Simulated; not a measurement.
# Si2Ag2Sr, a composed functional: a self-consistent calculation at fixed positions

Program: an electronic-structure code (development build), plane waves with its own PAW datasets. The cell matches entry 7209362 of the Crystallography Open Database, at 1.005 times its volume per atom.

## Input

Lengths are in Å, energies in eV and positions fractional. Keys for the starting density, mixing and convergence are left out.

```yaml
crystal:
  lattice:
    - [-2.19357826, 2.19357826, 5.24856168]
    - [2.19357826, -2.19357826, 5.24856168]
    - [2.19357826, 2.19357826, -5.24856168]
  atoms:
    - { symbol: Si, position: [0.389, 0.389, 0.0] }
    - { symbol: Si, position: [0.611, 0.611, 0.0] }
    - { symbol: Ag, position: [0.75, 0.25, 0.5] }
    - { symbol: Ag, position: [0.25, 0.75, 0.5] }
    - { symbol: Sr, position: [0.0, 0.0, 0.0] }
kpoints:
  mp_grid: { grid: [5, 5, 6], shift: [0.0, 0.0, 0.5] }
magnetization:
  spin_polarized: false
scf:
  occupations: { method: fermi_dirac }
  lower_state_search: "off"
hamiltonian:
  pseudopotentials: { kind: paw }
  xc: { exchange: b88, correlation: none }
basis:
  ecutwfc: 420
```

## Result

- Free energy: -19834.6896 eV per cell, -3966.9379 eV per atom (its zero depends on the PAW datasets)
- Energy extrapolated to zero smearing: -19834.6663 eV per cell
- Valence electrons: 56
- k-points at the start of the run: 45
- Spin: not polarised

Electrons near each atom are the smooth valence density's integral over a sphere (radii in Å: Si 1.40, Ag 1.40, Sr 1.40). The spheres may overlap, only waves up to 11 Å⁻¹ are summed, and the values aren't ionic charges.

| Atom | Electrons |
|---|---|
| Si 1 | 3.42 |
| Si 2 | 3.42 |
| Ag 3 | 18.19 |
| Ag 4 | 18.19 |
| Sr 5 | 8.08 |

Long-wave Fourier components of the smooth valence density, as its integral over the cell times exp(-iG·r), in electrons:

| h k l | d, Å | Re | Im |
|---|---|---|---|
| 1 1 -1 | 5.249 | -24.5 | 0.00 |
| 0 1 0 | 4.048 | 3.06 | 0.00 |
| 0 1 -1 | 4.048 | 3.06 | 0.00 |
| 1 0 0 | 4.048 | 3.06 | 0.00 |
| 1 0 -1 | 4.048 | 3.06 | 0.00 |
| 0 0 1 | 3.102 | -18.7 | 0.00 |
| 1 -1 0 | 3.102 | -18.7 | 0.00 |
| 1 2 -2 | 2.736 | 4.85 | 0.00 |
| 1 2 -1 | 2.736 | 4.85 | 0.00 |
| 2 1 -2 | 2.736 | 4.85 | 0.00 |
| 2 1 -1 | 2.736 | 4.85 | 0.00 |
| 0 2 -1 | 2.671 | 27.2 | 0.00 |
| 1 1 0 | 2.671 | 27.2 | 0.00 |
| 1 1 -2 | 2.671 | 27.2 | 0.00 |

This state isn't known to be the ground state.
